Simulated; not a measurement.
# Co2O6Y2, PBE +U: a self-consistent calculation at fixed positions

Program: an electronic-structure code (development build), plane waves with its own PAW datasets. The cell is a known structure type with other elements put in, at an estimated volume. It was generated, and needn't be a real material.

## Input

Lengths are in Å, energies in eV and positions fractional. Keys for the starting density, mixing and convergence are left out.

```yaml
crystal:
  lattice:
    - [0.0, 3.81335368, 3.81335368]
    - [3.81335368, 0.0, 3.81335368]
    - [3.81335368, 3.81335368, 0.0]
  atoms:
    - { symbol: Co, position: [0.0, 0.0, 0.0], spin: 3.0 }
    - { symbol: Co, position: [0.5, 0.5, 0.5], spin: 3.0 }
    - { symbol: O, position: [0.75, 0.25, 0.25] }
    - { symbol: O, position: [0.25, 0.75, 0.75] }
    - { symbol: O, position: [0.25, 0.75, 0.25] }
    - { symbol: O, position: [0.75, 0.25, 0.75] }
    - { symbol: O, position: [0.25, 0.25, 0.75] }
    - { symbol: O, position: [0.75, 0.75, 0.25] }
    - { symbol: "Y", position: [0.25, 0.25, 0.25] }
    - { symbol: "Y", position: [0.75, 0.75, 0.75] }
kpoints:
  mp_grid: { grid: [4, 4, 4], shift: [0.0, 0.0, 0.0] }
magnetization:
  spin_polarized: true
scf:
  occupations: { method: gaussian, width: 0.0224 }
hamiltonian:
  pseudopotentials: { kind: paw }
  xc: pbe
  hubbard:
    sites: [{ species: Co, l: d, u_eff: 5.29 }]
    projectors: all-electron-ortho-atomic
basis:
  ecutwfc: 420
```

## Result

- Free energy: -21354.5801 eV per cell, -2135.4580 eV per atom (its zero depends on the PAW datasets)
- Energy extrapolated to zero smearing: -21354.5794 eV per cell
- Valence electrons: 92
- k-points at the start of the run: 36 (the crystal's symmetry wasn't imposed)
- Spin: collinear
- Total spin moment of the cell: about 4.0 μB

Electrons near each atom are the smooth valence density's integral over a sphere (radii in Å: Co 1.39, O 0.95, Y 1.40). The spheres may overlap, only waves up to 11 Å⁻¹ are summed, and the values aren't ionic charges. The spin moments are the program's own, from other spheres that don't overlap.

| Atom | Electrons | Spin moment, μB |
|---|---|---|
| Co 1 | 17.82 | 2.02 |
| Co 2 | 17.82 | 2.02 |
| O 3 | 5.70 | -0.06 |
| O 4 | 5.70 | -0.06 |
| O 5 | 5.70 | -0.06 |
| O 6 | 5.70 | -0.06 |
| O 7 | 5.69 | -0.09 |
| O 8 | 5.69 | -0.09 |
| Y 9 | 8.61 | 0.01 |
| Y 10 | 8.61 | 0.01 |

Long-wave Fourier components of the smooth valence density, as the integral over the cell of the density times exp(-iG·r), in electrons:

| h k l | d, Å | Re | Im |
|---|---|---|---|
| 0 1 1 | 3.813 | 24.5 | 0.00 |
| 1 0 1 | 3.813 | 24.5 | 0.00 |
| 1 1 0 | 3.813 | 24.5 | 0.00 |
| 0 1 -1 | 2.696 | 24.2 | 0.00 |
| 1 0 -1 | 2.696 | 24.2 | 0.00 |
| 1 1 2 | 2.696 | 24.2 | 0.00 |
| 1 2 1 | 2.696 | 24.2 | 0.00 |
| 1 -1 0 | 2.696 | 24.1 | 0.00 |
| 2 1 1 | 2.696 | 24.2 | 0.00 |
| 0 1 2 | 2.300 | -0.05 | 0.00 |
| 0 2 1 | 2.300 | 0.04 | 0.00 |
| 1 0 2 | 2.300 | -0.05 | 0.00 |
| 1 1 -1 | 2.300 | -0.09 | 0.00 |
| 1 2 2 | 2.300 | 0.05 | 0.00 |

This state isn't known to be the ground state.
